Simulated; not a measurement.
# N4P2Li2, r2SCAN: a self-consistent calculation at fixed positions

Program: an electronic-structure code (development build), plane waves with its own PAW datasets. The cell is strained, with displaced atoms. It was generated, and needn't be a real material.

## Input

Lengths are in Å, energies in eV and positions fractional. Keys for the starting density, mixing and convergence are left out.

```yaml
crystal:
  lattice:
    - [0.01962, 4.554143, -0.059136]
    - [4.617575, 0.01962, 0.04142]
    - [2.286376, 2.332885, -3.695587]
  atoms:
    - { symbol: "N", position: [0.364143, 0.272756, 0.774135] }
    - { symbol: "N", position: [0.676364, 0.11971, 0.229082] }
    - { symbol: "N", position: [0.865628, 0.925043, 0.764879] }
    - { symbol: "N", position: [0.108227, 0.636421, 0.214899] }
    - { symbol: P, position: [0.02792, 0.98278, 0.981897] }
    - { symbol: P, position: [0.764213, 0.193107, 0.510262] }
    - { symbol: Li, position: [0.482387, 0.484366, 0.005563] }
    - { symbol: Li, position: [0.181027, 0.685707, 0.582195] }
kpoints:
  mp_grid: { grid: [5, 5, 5], shift: [0.5, 0.0, 0.0] }
magnetization:
  spin_polarized: false
scf:
  occupations: { method: fermi_dirac, width: 0.0469 }
  lower_state_search: "off"
hamiltonian:
  pseudopotentials: { kind: paw }
  xc: r2scan
basis:
  ecutwfc: 500
```

## Result

- Free energy: -3473.1876 eV per cell, -434.1485 eV per atom (its zero depends on the PAW datasets)
- Energy extrapolated to zero smearing: -3473.1876 eV per cell
- Valence electrons: 36
- k-points at the start of the run: 63
- Spin: not polarised

Electrons near each atom are the smooth valence density's integral over a sphere (radii in Å: N 1.02, P 1.39, Li 1.40). The spheres may overlap, only waves up to 11 Å⁻¹ are summed, and the values aren't ionic charges.

| Atom | Electrons |
|---|---|
| N 1 | 5.31 |
| N 2 | 5.04 |
| N 3 | 5.43 |
| N 4 | 5.11 |
| P 5 | 7.42 |
| P 6 | 6.40 |
| Li 7 | 3.75 |
| Li 8 | 3.39 |

Long-wave Fourier components of the smooth valence density, as the integral over the cell of the density times exp(-iG·r), in electrons:

| h k l | d, Å | Re | Im |
|---|---|---|---|
| 0 1 0 | 3.945 | 3.68 | -2.14 |
| 1 0 1 | 3.919 | 1.50 | -2.09 |
| 0 1 1 | 3.882 | 1.75 | 3.12 |
| 1 0 0 | 3.830 | 2.64 | 0.72 |
| 0 0 1 | 3.685 | 2.67 | 1.40 |
| 1 1 1 | 3.256 | 0.67 | -0.97 |
| 1 -1 0 | 3.228 | -0.39 | 0.22 |
| 1 -1 1 | 2.466 | 5.44 | 9.11 |
| 1 1 2 | 2.447 | 6.21 | -10.6 |
| 1 1 0 | 2.433 | 4.05 | 12.3 |
| 1 -1 -1 | 2.392 | 3.29 | -10.1 |
| 0 2 1 | 2.308 | -3.92 | 0.05 |
| 2 0 1 | 2.276 | -5.46 | 0.66 |
| 1 0 2 | 2.186 | -2.49 | -2.39 |

This state isn't known to be the ground state.
